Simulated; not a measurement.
# Si4Zr2, PBE: a self-consistent calculation at fixed positions

Program: an electronic-structure code (development build), plane waves with its own PAW datasets. The cell is a known structure type with other elements put in, then strained and with its atoms displaced. It was generated, and needn't be a real material.

## Input

Lengths are in Å, energies in eV and positions fractional. Keys for the starting density, mixing and convergence are left out.

```yaml
crystal:
  lattice:
    - [-0.018524, 3.818152, -0.014538]
    - [3.852094, -0.018524, -0.003609]
    - [1.922737, 1.92379, -6.401436]
  atoms:
    - { symbol: Si, position: [0.434893, 0.417902, 0.149856] }
    - { symbol: Si, position: [0.102953, 0.700424, 0.663512] }
    - { symbol: Si, position: [0.291472, 0.847835, 0.332647] }
    - { symbol: Si, position: [0.585682, 0.539619, 0.835968] }
    - { symbol: Zr, position: [0.98434, 0.988938, 0.994262] }
    - { symbol: Zr, position: [0.765017, 0.282677, 0.536278] }
kpoints:
  mp_grid: { grid: [5, 5, 3], shift: [0.0, 0.0, 0.0] }
magnetization:
  spin_polarized: false
scf:
  occupations: { method: fermi_dirac, width: 0.0326 }
  lower_state_search: "off"
hamiltonian:
  pseudopotentials: { kind: paw }
  xc: pbe
basis:
  ecutwfc: 420
```

## Result

- Free energy: -10910.0780 eV per cell, -1818.3463 eV per atom (its zero depends on the PAW datasets)
- Energy extrapolated to zero smearing: -10910.0715 eV per cell
- Valence electrons: 40
- k-points at the start of the run: 38
- Spin: not polarised

Electrons near each atom are the smooth valence density's integral over a sphere (radii in Å: Si 1.40, Zr 1.40). The spheres may overlap, only waves up to 11 Å⁻¹ are summed, and the values aren't ionic charges.

| Atom | Electrons |
|---|---|
| Si 1 | 4.13 |
| Si 2 | 4.34 |
| Si 3 | 4.03 |
| Si 4 | 4.46 |
| Zr 5 | 10.16 |
| Zr 6 | 10.28 |

Long-wave Fourier components of the smooth valence density, as its integral over the cell times exp(-iG·r), in electrons:

| h k l | d, Å | Re | Im |
|---|---|---|---|
| 0 0 1 | 6.392 | 0.52 | 2.80 |
| 0 1 1 | 3.690 | 7.13 | 3.93 |
| 0 1 0 | 3.686 | 2.99 | -3.98 |
| 1 0 1 | 3.666 | 0.65 | -2.86 |
| 1 0 0 | 3.651 | 5.83 | 5.50 |
| 0 0 2 | 3.196 | 9.76 | -2.52 |
| 0 1 2 | 2.860 | 2.03 | -3.64 |
| 0 1 -1 | 2.855 | 5.01 | 5.63 |
| 1 0 2 | 2.854 | 8.34 | 5.47 |
| 1 0 -1 | 2.833 | 6.03 | -5.21 |
| 1 -1 0 | 2.725 | 0.20 | -1.64 |
| 1 1 1 | 2.699 | 0.66 | 3.59 |
| 1 -1 1 | 2.510 | 10.8 | -0.01 |
| 1 -1 -1 | 2.503 | 9.86 | 1.57 |

This state isn't known to be the ground state.
